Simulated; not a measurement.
# ScTiO3, PBE: a self-consistent calculation at fixed positions

Program: an electronic-structure code (development build), plane waves with its own PAW datasets. The cell is a known structure type with other elements put in, at an estimated volume. It was generated, and needn't be a real material.

## Input

Lengths are in Å, energies in eV and positions fractional. Keys for the starting density, mixing and convergence are left out.

```yaml
crystal:
  lattice:
    - [3.67018274, 0.0, 0.0]
    - [0.0, 3.67018274, 0.0]
    - [0.0, 0.0, 3.67018274]
  atoms:
    - { symbol: Sc, position: [0.5, 0.5, 0.5] }
    - { symbol: Ti, position: [0.0, 0.0, 0.0] }
    - { symbol: O, position: [0.5, 0.0, 0.0] }
    - { symbol: O, position: [0.0, 0.5, 0.0] }
    - { symbol: O, position: [0.0, 0.0, 0.5] }
kpoints:
  mp_grid: { grid: [5, 5, 5], shift: [0.5, 0.5, 0.5] }
magnetization:
  spin_polarized: false
scf:
  occupations: { method: fermi_dirac }
  lower_state_search: "off"
hamiltonian:
  pseudopotentials: { kind: paw }
  xc: pbe
basis:
  ecutwfc: 420
```

## Result

- Free energy: -6343.1234 eV per cell, -1268.6247 eV per atom (its zero depends on the PAW datasets)
- Energy extrapolated to zero smearing: -6343.0769 eV per cell
- Valence electrons: 41
- k-points at the start of the run: 10
- Spin: not polarised

Electrons near each atom are the smooth valence density's integral over a sphere (radii in Å: Sc 1.40, Ti 1.40, O 0.95). The spheres may overlap, only waves up to 11 Å⁻¹ are summed, and the values aren't ionic charges.

| Atom | Electrons |
|---|---|
| Sc 1 | 9.34 |
| Ti 2 | 13.58 |
| O 3 | 5.85 |
| O 4 | 5.85 |
| O 5 | 5.85 |

Long-wave Fourier components of the smooth valence density, as the integral over the cell of the density times exp(-iG·r), in electrons:

| h k l | d, Å | Re | Im |
|---|---|---|---|
| 0 0 1 | 3.670 | 6.09 | 0.00 |
| 0 1 0 | 3.670 | 6.09 | 0.00 |
| 1 0 0 | 3.670 | 6.09 | 0.00 |
| 0 1 1 | 2.595 | 7.90 | 0.00 |
| 0 1 -1 | 2.595 | 7.90 | 0.00 |
| 1 0 1 | 2.595 | 7.90 | 0.00 |
| 1 0 -1 | 2.595 | 7.90 | 0.00 |
| 1 1 0 | 2.595 | 7.90 | 0.00 |
| 1 -1 0 | 2.595 | 7.90 | 0.00 |
| 1 1 1 | 2.119 | -9.15 | 0.00 |
| 1 1 -1 | 2.119 | -9.15 | 0.00 |
| 1 -1 1 | 2.119 | -9.15 | 0.00 |
| 1 -1 -1 | 2.119 | -9.15 | 0.00 |
| 0 0 2 | 1.835 | 16.0 | 0.00 |

This state isn't known to be the ground state.
